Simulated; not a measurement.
# Pd2O2, PBE +U: a self-consistent calculation at fixed positions

Program: an electronic-structure code (development build), plane waves with its own PAW datasets. The cell is strained, with displaced atoms. It was generated, and needn't be a real material.

## Input

Lengths are in Å, energies in eV and positions fractional. Keys for the starting density, mixing and convergence are left out.

```yaml
crystal:
  lattice:
    - [5.986181, -0.014969, -0.008763]
    - [-0.007485, 2.95572, 0.017627]
    - [2.985496, 0.023069, 5.06134]
  atoms:
    - { symbol: Pd, position: [0.01675, 0.016206, 0.919349], spin: 1.0 }
    - { symbol: Pd, position: [0.453366, 0.135641, 0.0163], spin: 1.0 }
    - { symbol: O, position: [0.971039, 0.55414, 0.502364] }
    - { symbol: O, position: [0.463111, 0.474792, 0.50465] }
kpoints:
  mp_grid: { grid: [4, 6, 4], shift: [0.5, 0.5, 0.5] }
magnetization:
  spin_polarized: true
scf:
  occupations: { method: fermi_dirac }
hamiltonian:
  pseudopotentials: { kind: paw }
  xc: pbe
  hubbard:
    sites: [{ species: Pd, l: d, u_eff: 3.19 }]
    projectors: all-electron-ortho-atomic
basis:
  ecutwfc: 420
```

## Result

- Free energy: -15066.7341 eV per cell, -3766.6835 eV per atom (its zero depends on the PAW datasets)
- Energy extrapolated to zero smearing: -15066.6802 eV per cell
- Valence electrons: 48
- k-points at the start of the run: 48
- Spin: collinear
- Total spin moment of the cell: about 4.1 μB

Electrons near each atom are the smooth valence density's integral over a sphere (radii in Å: Pd 1.40, O 0.95). The spheres may overlap, only waves up to 11 Å⁻¹ are summed, and the values aren't ionic charges. The spin moments are the program's own, from other spheres that don't overlap.

| Atom | Electrons | Spin moment, μB |
|---|---|---|
| Pd 1 | 16.71 | 0.73 |
| Pd 2 | 16.77 | 0.58 |
| O 3 | 5.11 | 1.46 |
| O 4 | 5.11 | 1.42 |

Long-wave Fourier components of the smooth valence density, as the integral over the cell of the density times exp(-iG·r), in electrons:

| h k l | d, Å | Re | Im |
|---|---|---|---|
| 1 0 0 | 5.160 | 0.60 | -6.28 |
| 1 0 1 | 5.147 | -0.99 | 3.22 |
| 0 0 1 | 5.065 | 17.6 | 6.05 |
| 2 0 1 | 2.993 | 13.4 | 5.47 |
| 0 1 0 | 2.955 | 10.7 | -9.10 |
| 1 0 -1 | 2.945 | -1.28 | -10.8 |
| 1 0 2 | 2.938 | -4.40 | 7.93 |
| 2 0 0 | 2.580 | 25.4 | 6.53 |
| 1 -1 0 | 2.576 | 6.34 | -11.0 |
| 2 0 2 | 2.574 | 23.5 | 13.8 |
| 0 1 1 | 2.566 | 22.4 | -5.17 |
| 1 1 1 | 2.565 | 1.86 | 7.22 |
| 1 -1 1 | 2.561 | 3.17 | -2.28 |
| 1 1 0 | 2.553 | 1.10 | 5.29 |

A later search on this cell and these settings reached a state 4.1 meV per atom lower, so the state above isn't the ground state.
